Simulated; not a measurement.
# Ti2O4, a composed functional: a self-consistent calculation at fixed positions

Program: an electronic-structure code (development build), plane waves with its own PAW datasets. The cell is strained, with displaced atoms. It was generated, and needn't be a real material.

## Input

Lengths are in Å, energies in eV and positions fractional. Keys for the starting density, mixing and convergence are left out.

```yaml
crystal:
  lattice:
    - [-1.82106929, 1.77218978, 4.80403512]
    - [1.83297488, -1.78741197, 4.81481777]
    - [1.92545463, 1.89179731, -4.81008558]
  atoms:
    - { symbol: Ti, position: [0.01232065, 0.00231619, 0.01165116], spin: 1.0 }
    - { symbol: Ti, position: [0.74654782, 0.23992047, 0.48642313], spin: 1.0 }
    - { symbol: O, position: [0.1697937, 0.16790931, 0.98549932] }
    - { symbol: O, position: [0.93851432, 0.42454551, 0.5077635] }
    - { symbol: O, position: [0.58101911, 0.07809829, 0.51084955] }
    - { symbol: O, position: [0.83446955, 0.82339912, 0.00694014] }
kpoints:
  mp_grid: { grid: [5, 5, 7], shift: [0.0, 0.0, 0.0] }
magnetization:
  spin_polarized: true
scf:
  occupations: { method: tetrahedron }
hamiltonian:
  pseudopotentials: { kind: paw }
  xc: { exchange: r2scan, correlation: pbe }
basis:
  ecutwfc: 500
```

## Result

- Free energy: -7287.7594 eV per cell, -1214.6266 eV per atom (its zero depends on the PAW datasets)
- Valence electrons: 48
- k-points at the start of the run: 88
- Spin: collinear, with every site's spin moment under 0.01 μB

Electrons near each atom are the smooth valence density's integral over a sphere (radii in Å: Ti 1.40, O 0.95). The spheres may overlap, only waves up to 11 Å⁻¹ are summed, and the values aren't ionic charges.

| Atom | Electrons |
|---|---|
| Ti 1 | 13.15 |
| Ti 2 | 13.01 |
| O 3 | 6.01 |
| O 4 | 5.95 |
| O 5 | 6.00 |
| O 6 | 5.96 |

Long-wave Fourier components of the smooth valence density, as its integral over the cell times exp(-iG·r), in electrons:

| h k l | d, Å | Re | Im |
|---|---|---|---|
| 1 1 -1 | 4.809 | 0.17 | -0.17 |
| 0 1 0 | 3.500 | 13.0 | -12.5 |
| 1 0 -1 | 3.494 | 11.7 | -12.3 |
| 0 1 -1 | 3.424 | 11.8 | 12.8 |
| 1 0 0 | 3.417 | 12.7 | 11.4 |
| 0 0 1 | 2.697 | 0.00 | -0.36 |
| 1 -1 0 | 2.550 | 0.00 | -0.04 |
| 1 2 -1 | 2.441 | -2.30 | -2.09 |
| 2 1 -2 | 2.435 | -1.44 | -1.47 |
| 1 2 -2 | 2.416 | -2.09 | 1.99 |
| 2 1 -1 | 2.408 | -1.15 | 1.28 |
| 2 2 -2 | 2.405 | 7.33 | -0.13 |
| 1 1 -2 | 2.353 | 2.11 | -0.23 |
| 1 1 0 | 2.352 | 3.02 | 0.22 |

This state isn't known to be the ground state.
